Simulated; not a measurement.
# LaNaS2P, r2SCAN +U: a self-consistent calculation at fixed positions

Program: an electronic-structure code (development build), plane waves with its own PAW datasets. The cell is a crystal's, with a point defect. It was generated, and needn't be a real material.

## Input

Lengths are in Å, energies in eV and positions fractional. Keys for the starting density, mixing and convergence are left out.

```yaml
crystal:
  lattice:
    - [4.230366, -0.039171, 0.00932]
    - [-2.149106, 3.684479, 0.045773]
    - [0.038465, -2.344227, 7.05329]
  atoms:
    - { symbol: La, position: [0.509238, 0.027882, 0.506182] }
    - { symbol: Na, position: [0.018191, 0.998229, 0.015409] }
    - { symbol: S, position: [0.235259, 0.469608, 0.72951] }
    - { symbol: S, position: [0.735, 0.487745, 0.266158] }
    - { symbol: P, position: [0.677695, 0.343532, 0.907011] }
kpoints:
  mp_grid: { grid: [5, 5, 3], shift: [0.5, 0.5, 0.0] }
magnetization:
  spin_polarized: false
scf:
  occupations: { method: methfessel_paxton, width: 0.014 }
  lower_state_search: "off"
hamiltonian:
  pseudopotentials: { kind: paw }
  xc: r2scan
  hubbard:
    projectors: all-electron-ortho-atomic
    sites: [{ species: La, l: d, u_eff: 5.16 }]
basis:
  ecutwfc: 500
```

## Result

- Free energy: -10323.9638 eV per cell, -2064.7928 eV per atom (its zero depends on the PAW datasets)
- Energy extrapolated to zero smearing: -10323.9638 eV per cell
- Valence electrons: 37
- k-points at the start of the run: 38
- Spin: not polarised

Electrons near each atom are the smooth valence density's integral over a sphere (radii in Å: La 1.40, Na 1.40, S 1.32, P 1.39). The spheres may overlap, only waves up to 11 Å⁻¹ are summed, and the values aren't ionic charges.

| Atom | Electrons |
|---|---|
| La 1 | 8.16 |
| Na 2 | 8.59 |
| S 3 | 5.40 |
| S 4 | 5.42 |
| P 5 | 4.44 |

Eigenvalues of the Hubbard occupation matrices (for one spin):

- La 1 5d: 0.09 0.10 0.18 0.20 0.22

Long-wave Fourier components of the smooth valence density, as its integral over the cell times exp(-iG·r), in electrons:

| h k l | d, Å | Re | Im |
|---|---|---|---|
| 0 0 1 | 7.085 | 1.86 | 1.86 |
| 1 -1 0 | 3.645 | 0.99 | -3.85 |
| 0 1 -1 | 3.593 | 0.11 | 0.61 |
| 1 0 0 | 3.593 | 0.80 | 1.85 |
| 0 0 2 | 3.542 | 6.27 | 0.33 |
| 0 1 0 | 3.493 | 4.10 | -3.55 |
| 1 -1 1 | 3.478 | 5.29 | -3.39 |
| 1 0 -1 | 3.420 | 5.72 | 1.60 |
| 1 -1 -1 | 3.047 | 14.5 | -0.65 |
| 1 0 1 | 3.025 | 14.4 | -0.29 |
| 0 1 -2 | 2.978 | 14.0 | 2.02 |
| 0 1 1 | 2.814 | 3.84 | -0.83 |
| 1 -1 2 | 2.775 | 4.54 | -3.36 |
| 1 0 -2 | 2.738 | 5.20 | 1.65 |

This state isn't known to be the ground state.
